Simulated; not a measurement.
# Nb4Pt4Si4, PBE: a self-consistent calculation at fixed positions

Program: an electronic-structure code (development build), plane waves with its own PAW datasets. The cell is strained, with displaced atoms. It was generated, and needn't be a real material.

## Input

Lengths are in Å, energies in eV and positions fractional. Keys for the starting density, mixing and convergence are left out.

```yaml
crystal:
  lattice:
    - [6.573318, 0.0299, 0.016544]
    - [0.017802, 3.964301, -0.079091]
    - [0.018983, -0.152422, 7.398588]
  atoms:
    - { symbol: Nb, position: [0.04763, 0.212141, 0.159188] }
    - { symbol: Nb, position: [0.481241, 0.745658, 0.666354] }
    - { symbol: Nb, position: [0.511024, 0.310723, 0.360909] }
    - { symbol: Nb, position: [0.931755, 0.738906, 0.843158] }
    - { symbol: Pt, position: [0.129778, 0.263584, 0.574422] }
    - { symbol: Pt, position: [0.359004, 0.795038, 0.099086] }
    - { symbol: Pt, position: [0.69825, 0.208687, 0.932655] }
    - { symbol: Pt, position: [0.850048, 0.700832, 0.442997] }
    - { symbol: Si, position: [0.744205, 0.258245, 0.623684] }
    - { symbol: Si, position: [0.73137, 0.739851, 0.151929] }
    - { symbol: Si, position: [0.251761, 0.2099, 0.877797] }
    - { symbol: Si, position: [0.209593, 0.75822, 0.379734] }
kpoints:
  mp_grid: { grid: [3, 5, 3], shift: [0.5, 0.0, 0.5] }
magnetization:
  spin_polarized: false
scf:
  occupations: { method: fermi_dirac }
  lower_state_search: "off"
hamiltonian:
  pseudopotentials: { kind: paw }
  xc: pbe
basis:
  ecutwfc: 420
```

## Result

- Free energy: -70851.1368 eV per cell, -5904.2614 eV per atom (its zero depends on the PAW datasets)
- Energy extrapolated to zero smearing: -70851.0139 eV per cell
- Valence electrons: 140
- k-points at the start of the run: 23
- Spin: not polarised

Electrons near each atom are the smooth valence density's integral over a sphere (radii in Å: Nb 1.40, Pt 1.40, Si 1.40). The spheres may overlap, only waves up to 11 Å⁻¹ are summed, and the values aren't ionic charges.

| Atom | Electrons |
|---|---|
| Nb 1 | 11.37 |
| Nb 2 | 11.30 |
| Nb 3 | 11.38 |
| Nb 4 | 11.41 |
| Pt 5 | 17.22 |
| Pt 6 | 17.24 |
| Pt 7 | 17.32 |
| Pt 8 | 17.38 |
| Si 9 | 4.17 |
| Si 10 | 3.90 |
| Si 11 | 3.68 |
| Si 12 | 4.05 |

Long-wave Fourier components of the smooth valence density, as its integral over the cell times exp(-iG·r), in electrons:

| h k l | d, Å | Re | Im |
|---|---|---|---|
| 0 0 1 | 7.394 | -2.79 | -0.50 |
| 1 0 0 | 6.573 | 4.02 | 4.94 |
| 1 0 1 | 4.926 | -15.4 | 5.68 |
| 1 0 -1 | 4.899 | -0.52 | -1.03 |
| 0 1 0 | 3.962 | 0.24 | 0.23 |
| 0 0 2 | 3.697 | 17.3 | -3.31 |
| 0 1 -1 | 3.553 | 12.8 | -0.99 |
| 0 1 1 | 3.434 | 13.4 | -0.11 |
| 1 1 0 | 3.407 | -3.62 | -9.06 |
| 1 -1 0 | 3.379 | 0.49 | 2.05 |
| 2 0 0 | 3.287 | 4.28 | 4.93 |
| 1 0 2 | 3.230 | -26.1 | 7.64 |
| 1 0 -2 | 3.215 | 35.0 | 4.26 |
| 1 1 -1 | 3.133 | 27.3 | 3.46 |

This state isn't known to be the ground state.
